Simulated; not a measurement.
# C4N8Hg4, a composed functional: a self-consistent calculation at fixed positions

Program: an electronic-structure code (development build), plane waves with its own PAW datasets. The cell is disordered. It was generated, and needn't be a real material.

## Input

Lengths are in Å, energies in eV and positions fractional. Keys for the starting density, mixing and convergence are left out.

```yaml
crystal:
  lattice:
    - [7.480426, 0.422536, -1.160313]
    - [-1.57515, 5.633741, 0.047024]
    - [0.826353, 0.371235, 6.153427]
  atoms:
    - { symbol: C, position: [0.965734, 0.587219, 0.966823] }
    - { symbol: C, position: [0.802462, 0.854187, 0.220694] }
    - { symbol: C, position: [0.828708, 0.148732, 0.952656] }
    - { symbol: C, position: [0.986364, 0.36049, 0.665929] }
    - { symbol: "N", position: [0.565297, 0.538189, 0.13144] }
    - { symbol: "N", position: [0.49628, 0.33897, 0.765621] }
    - { symbol: "N", position: [0.97508, 0.611923, 0.376812] }
    - { symbol: "N", position: [0.220267, 0.483251, 0.263688] }
    - { symbol: "N", position: [0.457136, 0.772242, 0.362618] }
    - { symbol: "N", position: [0.245314, 0.253429, 0.558927] }
    - { symbol: "N", position: [0.525211, 0.079313, 0.030228] }
    - { symbol: "N", position: [0.072956, 0.969184, 0.765939] }
    - { symbol: Hg, position: [0.324017, 0.697217, 0.83157] }
    - { symbol: Hg, position: [0.730145, 0.747166, 0.654568] }
    - { symbol: Hg, position: [0.181109, 0.007893, 0.188104] }
    - { symbol: Hg, position: [0.67465, 0.225748, 0.417759] }
kpoints:
  mp_grid: { grid: [3, 3, 3], shift: [0.5, 0.5, 0.0] }
magnetization:
  spin_polarized: false
scf:
  occupations: { method: fermi_dirac, width: 0.0804 }
  lower_state_search: "off"
hamiltonian:
  pseudopotentials: { kind: paw }
  xc: { exchange: { b88: 0.14, rpbe: 0.86 }, correlation: lyp }
basis:
  ecutwfc: 420
```

## Result

- Free energy: -59312.1133 eV per cell, -3707.0071 eV per atom (its zero depends on the PAW datasets)
- Energy extrapolated to zero smearing: -59311.9932 eV per cell
- Valence electrons: 136
- k-points at the start of the run: 14
- Spin: not polarised

Electrons near each atom are the smooth valence density's integral over a sphere (radii in Å: C 1.06, N 1.02, Hg 1.40). The spheres may overlap, only waves up to 11 Å⁻¹ are summed, and the values aren't ionic charges.

| Atom | Electrons |
|---|---|
| C 1 | 2.95 |
| C 2 | 2.96 |
| C 3 | 2.95 |
| C 4 | 2.96 |
| N 5 | 4.13 |
| N 6 | 4.18 |
| N 7 | 4.20 |
| N 8 | 4.12 |
| N 9 | 4.17 |
| N 10 | 4.15 |
| N 11 | 4.19 |
| N 12 | 4.19 |
| Hg 13 | 18.31 |
| Hg 14 | 18.35 |
| Hg 15 | 18.30 |
| Hg 16 | 18.32 |

Long-wave Fourier components of the smooth valence density, as the integral over the cell of the density times exp(-iG·r), in electrons:

| h k l | d, Å | Re | Im |
|---|---|---|---|
| 1 0 0 | 7.407 | -9.44 | -0.25 |
| 0 0 1 | 6.217 | -6.76 | 1.57 |
| 0 1 0 | 5.713 | 7.27 | 13.2 |
| 1 -1 0 | 5.077 | -0.65 | -5.59 |
| 1 0 -1 | 4.788 | 7.40 | -19.4 |
| 1 0 1 | 4.736 | -2.80 | -29.8 |
| 0 1 1 | 4.264 | -15.2 | -3.71 |
| 0 1 -1 | 4.152 | 25.4 | 23.4 |
| 1 1 0 | 4.120 | 13.0 | -3.78 |
| 1 -1 -1 | 3.994 | 15.8 | -6.42 |
| 1 -1 1 | 3.873 | -18.3 | 6.63 |
| 2 0 0 | 3.703 | -27.1 | -14.6 |
| 2 -1 0 | 3.462 | 9.87 | -7.00 |
| 1 1 1 | 3.455 | 9.60 | -11.6 |

This state isn't known to be the ground state.
